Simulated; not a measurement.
# W4B4, PBEsol: a self-consistent calculation at fixed positions

Program: an electronic-structure code (development build), plane waves with its own PAW datasets. The cell is strained, with displaced atoms. It was generated, and needn't be a real material.

## Input

Lengths are in Å, energies in eV and positions fractional. Keys for the starting density, mixing and convergence are left out.

```yaml
crystal:
  lattice:
    - [0.046543, 3.165129, -0.005631]
    - [3.16779, 0.046543, -0.021348]
    - [1.66518, 1.621137, -8.818479]
  atoms:
    - { symbol: W, position: [0.203798, 0.198124, 0.609794] }
    - { symbol: W, position: [0.929497, 0.443673, 0.102119] }
    - { symbol: W, position: [0.554801, 0.070542, 0.879554] }
    - { symbol: W, position: [0.814513, 0.816863, 0.394263] }
    - { symbol: B, position: [0.353901, 0.325613, 0.294942] }
    - { symbol: B, position: [0.100653, 0.573443, 0.806128] }
    - { symbol: B, position: [0.375529, 0.905107, 0.207123] }
    - { symbol: B, position: [0.623223, 0.633229, 0.70531] }
kpoints:
  mp_grid: { grid: [6, 6, 2], shift: [0.5, 0.5, 0.0] }
magnetization:
  spin_polarized: false
scf:
  occupations: { method: fermi_dirac }
  lower_state_search: "off"
hamiltonian:
  pseudopotentials: { kind: paw }
  xc: pbesol
basis:
  ecutwfc: 420
```

## Result

- Free energy: -41638.9815 eV per cell, -5204.8727 eV per atom (its zero depends on the PAW datasets)
- Energy extrapolated to zero smearing: -41638.9246 eV per cell
- Valence electrons: 68
- k-points at the start of the run: 36
- Spin: not polarised

Electrons near each atom are the smooth valence density's integral over a sphere (radii in Å: W 1.40, B 1.15). The spheres may overlap, only waves up to 11 Å⁻¹ are summed, and the values aren't ionic charges.

| Atom | Electrons |
|---|---|
| W 1 | 12.69 |
| W 2 | 12.59 |
| W 3 | 12.85 |
| W 4 | 12.67 |
| B 5 | 3.38 |
| B 6 | 3.42 |
| B 7 | 3.37 |
| B 8 | 3.45 |

Long-wave Fourier components of the smooth valence density, as its integral over the cell times exp(-iG·r), in electrons:

| h k l | d, Å | Re | Im |
|---|---|---|---|
| 0 0 1 | 8.804 | -0.24 | 1.33 |
| 0 0 2 | 4.402 | 0.92 | 0.59 |
| 0 1 1 | 3.124 | 2.74 | 2.02 |
| 1 0 1 | 3.116 | 3.82 | -3.54 |
| 1 0 0 | 3.112 | 3.09 | 3.52 |
| 0 1 0 | 3.109 | 3.59 | -5.01 |
| 0 0 3 | 2.935 | -0.89 | -1.23 |
| 0 1 2 | 2.802 | -9.74 | 10.2 |
| 1 0 2 | 2.789 | -7.03 | -7.64 |
| 1 0 -1 | 2.781 | -8.87 | 10.4 |
| 0 1 -1 | 2.772 | -10.7 | -8.69 |
| 0 1 3 | 2.370 | 9.41 | 9.78 |
| 1 0 3 | 2.357 | 12.7 | -11.0 |
| 1 0 -2 | 2.350 | 11.3 | 9.99 |

This state isn't known to be the ground state.
